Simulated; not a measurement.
# Hg4Co8, PBE: a self-consistent calculation at fixed positions

Program: an electronic-structure code (development build), plane waves with its own PAW datasets. The cell is a known structure type with other elements put in, then strained and with its atoms displaced. It was generated, and needn't be a real material.

## Input

Lengths are in Å, energies in eV and positions fractional. Keys for the starting density, mixing and convergence are left out.

```yaml
crystal:
  lattice:
    - [5.619342, -0.028453, -0.051178]
    - [-0.021123, 4.305093, -0.03138]
    - [-0.07241, -0.059803, 7.984835]
  atoms:
    - { symbol: Hg, position: [0.259396, 0.238664, 0.1358] }
    - { symbol: Hg, position: [0.219558, 0.731855, 0.640571] }
    - { symbol: Hg, position: [0.799823, 0.239842, 0.377402] }
    - { symbol: Hg, position: [0.6962, 0.790919, 0.86508] }
    - { symbol: Co, position: [0.445681, 0.259495, 0.791661] }
    - { symbol: Co, position: [0.059574, 0.790548, 0.28127] }
    - { symbol: Co, position: [0.936716, 0.241489, 0.704355] }
    - { symbol: Co, position: [0.57069, 0.771225, 0.217515] }
    - { symbol: Co, position: [0.809384, 0.266083, 0.060124] }
    - { symbol: Co, position: [0.694022, 0.732091, 0.545528] }
    - { symbol: Co, position: [0.335786, 0.233382, 0.435134] }
    - { symbol: Co, position: [0.187934, 0.769639, 0.952521] }
kpoints:
  mp_grid: { grid: [3, 4, 3], shift: [0.0, 0.5, 0.5] }
magnetization:
  spin_polarized: false
scf:
  occupations: { method: fermi_dirac }
  lower_state_search: "off"
hamiltonian:
  pseudopotentials: { kind: paw }
  xc: pbe
basis:
  ecutwfc: 420
```

## Result

- Free energy: -96252.1479 eV per cell, -8021.0123 eV per atom (its zero depends on the PAW datasets)
- Energy extrapolated to zero smearing: -96251.5084 eV per cell
- Valence electrons: 216
- k-points at the start of the run: 18
- Spin: not polarised

Electrons near each atom are the smooth valence density's integral over a sphere (radii in Å: Hg 1.40, Co 1.39). The spheres may overlap, only waves up to 11 Å⁻¹ are summed, and the values aren't ionic charges.

| Atom | Electrons |
|---|---|
| Hg 1 | 18.84 |
| Hg 2 | 18.70 |
| Hg 3 | 18.86 |
| Hg 4 | 18.76 |
| Co 5 | 16.27 |
| Co 6 | 16.37 |
| Co 7 | 16.23 |
| Co 8 | 16.21 |
| Co 9 | 16.36 |
| Co 10 | 16.41 |
| Co 11 | 16.38 |
| Co 12 | 16.40 |

Long-wave Fourier components of the smooth valence density, as its integral over the cell times exp(-iG·r), in electrons:

| h k l | d, Å | Re | Im |
|---|---|---|---|
| 0 0 1 | 7.983 | -0.76 | -2.27 |
| 1 0 0 | 5.618 | 0.22 | 1.68 |
| 1 0 -1 | 4.635 | -0.02 | -0.03 |
| 1 0 1 | 4.556 | -0.51 | -7.90 |
| 0 1 0 | 4.305 | 10.0 | -1.14 |
| 0 0 2 | 3.992 | -13.0 | 0.39 |
| 0 1 -1 | 3.813 | 11.6 | 6.60 |
| 0 1 1 | 3.765 | -4.80 | -3.99 |
| 1 -1 0 | 3.434 | 0.90 | 1.82 |
| 1 1 0 | 3.400 | 2.40 | -3.05 |
| 1 0 -2 | 3.283 | 11.8 | 11.8 |
| 1 0 2 | 3.226 | -12.2 | -4.85 |
| 1 -1 1 | 3.155 | -11.8 | -3.46 |
| 1 1 -1 | 3.155 | 10.1 | -3.45 |

This state isn't known to be the ground state.
